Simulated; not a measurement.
# HfGdSn, r2SCAN: a self-consistent calculation at fixed positions

Program: an electronic-structure code (development build), plane waves with its own PAW datasets. The cell is a known structure type with other elements put in, then strained and with its atoms displaced. It was generated, and needn't be a real material.

## Input

Lengths are in Å, energies in eV and positions fractional. Keys for the starting density, mixing and convergence are left out.

```yaml
crystal:
  lattice:
    - [-0.011179, 3.294311, 3.303716]
    - [3.336512, -0.028224, 3.320761]
    - [3.331326, 3.30617, -0.023038]
  atoms:
    - { symbol: Hf, position: [0.049112, 0.993273, 0.974202] }
    - { symbol: Gd, position: [0.486893, 0.52065, 0.485253] }
    - { symbol: Sn, position: [0.198171, 0.277464, 0.280417] }
kpoints:
  mp_grid: { grid: [5, 5, 5], shift: [0.5, 0.5, 0.5] }
magnetization:
  spin_polarized: false
scf:
  occupations: { method: fermi_dirac }
  lower_state_search: standard
hamiltonian:
  pseudopotentials: { kind: paw }
  xc: r2scan
basis:
  ecutwfc: 500
```

## Result

- Free energy: -31109.0148 eV per cell, -10369.6716 eV per atom (its zero depends on the PAW datasets)
- Energy extrapolated to zero smearing: -31108.9356 eV per cell
- Valence electrons: 58
- k-points at the start of the run: 63
- Spin: not polarised

Electrons near each atom are the smooth valence density's integral over a sphere (radii in Å: Hf 1.40, Gd 1.40, Sn 1.40). The spheres may overlap, only waves up to 11 Å⁻¹ are summed, and the values aren't ionic charges.

| Atom | Electrons |
|---|---|
| Hf 1 | 23.99 |
| Gd 2 | 16.09 |
| Sn 3 | 12.84 |

Long-wave Fourier components of the smooth valence density, as its integral over the cell times exp(-iG·r), in electrons:

| h k l | d, Å | Re | Im |
|---|---|---|---|
| 0 1 0 | 3.860 | 5.69 | -7.24 |
| 0 0 1 | 3.852 | 5.20 | -7.63 |
| 1 0 0 | 3.833 | 9.56 | -16.4 |
| 1 1 1 | 3.816 | 7.58 | 7.14 |
| 0 1 1 | 3.340 | 21.1 | 6.58 |
| 1 1 0 | 3.324 | 20.3 | -6.79 |
| 1 0 1 | 3.314 | 20.5 | -1.92 |
| 0 1 -1 | 2.361 | 28.7 | -3.43 |
| 1 -1 0 | 2.358 | 27.3 | -0.16 |
| 1 0 -1 | 2.358 | 26.7 | -3.45 |
| 1 2 1 | 2.354 | 28.8 | -2.92 |
| 1 1 2 | 2.347 | 28.6 | 0.52 |
| 2 1 1 | 2.333 | 27.2 | -2.91 |
| 0 2 1 | 2.015 | 8.01 | 8.51 |

This state isn't known to be the ground state.
